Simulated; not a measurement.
# GaMn3N, HSE06: a self-consistent calculation at fixed positions

Program: an electronic-structure code (development build), plane waves with its own PAW datasets. The cell is strained, with displaced atoms. It was generated, and needn't be a real material.

## Input

Lengths are in Å, energies in eV and positions fractional. Keys for the starting density, mixing and convergence are left out.

```yaml
crystal:
  lattice:
    - [3.800001, 0.056035, -0.038373]
    - [0.056035, 3.928026, -0.208722]
    - [-0.038373, -0.208722, 3.711088]
  atoms:
    - { symbol: Ga, position: [0.97477, 0.010004, 0.964126] }
    - { symbol: Mn, position: [0.009375, 0.494282, 0.505809], spin: 4.5 }
    - { symbol: Mn, position: [0.470554, 0.007061, 0.49625], spin: 4.5 }
    - { symbol: Mn, position: [0.527783, 0.490373, 0.026227], spin: 4.5 }
    - { symbol: "N", position: [0.4953, 0.502566, 0.532813] }
kpoints:
  mp_grid: { grid: [5, 5, 5], shift: [0, 0, 0] }
magnetization:
  spin_polarized: true
scf:
  occupations: { method: fermi_dirac }
hamiltonian:
  pseudopotentials: { kind: paw }
  xc: hse06
basis:
  ecutwfc: 420
```

## Result

- Free energy: -15861.1787 eV per cell, -3172.2357 eV per atom (its zero depends on the PAW datasets)
- Energy extrapolated to zero smearing: -15861.1453 eV per cell
- Valence electrons: 63
- k-points at the start of the run: 63
- Spin: collinear
- Total spin moment of the cell: about 3.3 μB

Electrons near each atom are the smooth valence density's integral over a sphere (radii in Å: Ga 1.40, Mn 1.40, N 1.02). The spheres may overlap, only waves up to 11 Å⁻¹ are summed, and the values aren't ionic charges. The spin moments are the program's own, from other spheres that don't overlap.

| Atom | Electrons | Spin moment, μB |
|---|---|---|
| Ga 1 | 12.45 | -0.07 |
| Mn 2 | 15.27 | -3.00 |
| Mn 3 | 15.05 | 3.13 |
| Mn 4 | 15.39 | 2.91 |
| N 5 | 5.39 | -0.03 |

Long-wave Fourier components of the smooth valence density, as the integral over the cell of the density times exp(-iG·r), in electrons:

| h k l | d, Å | Re | Im |
|---|---|---|---|
| 0 1 0 | 3.909 | -5.49 | -2.27 |
| 1 0 0 | 3.798 | -5.20 | 0.68 |
| 0 0 1 | 3.694 | -5.65 | 1.29 |
| 0 1 -1 | 2.844 | 1.83 | -2.75 |
| 1 1 0 | 2.762 | 2.00 | -1.40 |
| 1 -1 0 | 2.688 | 1.76 | -1.53 |
| 1 0 -1 | 2.673 | 1.72 | 2.03 |
| 1 0 1 | 2.625 | 1.64 | 8.69 |
| 0 1 1 | 2.550 | 1.74 | 1.85 |
| 1 1 -1 | 2.314 | 30.9 | -0.04 |
| 1 -1 1 | 2.240 | 28.4 | 1.40 |
| 1 1 1 | 2.123 | 28.0 | 1.37 |
| 1 -1 -1 | 2.112 | 28.4 | -0.01 |
| 0 2 0 | 1.954 | 30.7 | -0.17 |

This state isn't known to be the ground state.
